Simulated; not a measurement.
# CoCr, PBE: a self-consistent calculation at fixed positions

Program: an electronic-structure code (development build), plane waves with its own PAW datasets. The cell is a known structure type with other elements put in, at an estimated volume. It was generated, and needn't be a real material.

## Input

Lengths are in Å, energies in eV and positions fractional. Keys for the starting density, mixing and convergence are left out.

```yaml
crystal:
  lattice:
    - [2.92623504, 0.0, 0.0]
    - [0.0, 2.92623504, 0.0]
    - [0.0, 0.0, 2.92623504]
  atoms:
    - { symbol: Co, position: [0.0, 0.0, 0.0], spin: 2.68, spin_axis: [0.0, 0.0, 1.0] }
    - { symbol: Cr, position: [0.5, 0.5, 0.5], spin: 2.68, spin_axis: [0.93922, 0.0, 0.34332] }
kpoints:
  mp_grid: { grid: [6, 6, 6], shift: [0.5, 0.5, 0.5] }
magnetization:
  noncollinear: true
  spin_orbit: false
scf:
  occupations: { method: fermi_dirac }
hamiltonian:
  pseudopotentials: { kind: paw }
  xc: pbe
basis:
  ecutwfc: 420
```

## Result

The moments were held by a constraint that the input above leaves out: spin_locking {"lock_directions": true}.

- Free energy: -8503.4351 eV per cell, -4251.7176 eV per atom (its zero depends on the PAW datasets)
- Energy extrapolated to zero smearing: -8503.3986 eV per cell
- Valence electrons: 31
- k-points at the start of the run: 10
- Spin: spinor wavefunctions
- Total spin moment of the cell: about (1.9, 0.0, 2.0) μB

Electrons near each atom are the smooth valence density's integral over a sphere (radii in Å: Co 1.39, Cr 1.40). The spheres may overlap, only waves up to 11 Å⁻¹ are summed, and the values aren't ionic charges. The spin moments are the program's own, under a smooth weight round each atom that overlaps its neighbours', so an atom can show some of a neighbour's spin and they needn't add up to the total.

| Atom | Electrons | Spin moment (x, y, z), μB |
|---|---|---|
| Co 1 | 16.89 | 0.07, 0.00, 1.28 |
| Cr 2 | 13.64 | 1.68, 0.00, 0.62 |

Long-wave Fourier components of the smooth valence density, as the integral over the cell of the density times exp(-iG·r), in electrons:

| h k l | d, Å | Re | Im |
|---|---|---|---|
| 0 0 1 | 2.926 | 3.22 | 0.00 |
| 0 1 0 | 2.926 | 3.22 | 0.00 |
| 1 0 0 | 2.926 | 3.22 | 0.00 |
| 0 1 1 | 2.069 | 16.6 | 0.00 |
| 0 1 -1 | 2.069 | 16.6 | 0.00 |
| 1 0 1 | 2.069 | 16.6 | 0.00 |
| 1 0 -1 | 2.069 | 16.6 | 0.00 |
| 1 1 0 | 2.069 | 16.6 | 0.00 |
| 1 -1 0 | 2.069 | 16.6 | 0.00 |
| 1 1 1 | 1.690 | 2.73 | 0.00 |
| 1 1 -1 | 1.690 | 2.73 | 0.00 |
| 1 -1 1 | 1.690 | 2.73 | 0.00 |
| 1 -1 -1 | 1.690 | 2.73 | 0.00 |
| 0 0 2 | 1.463 | 11.1 | 0.00 |
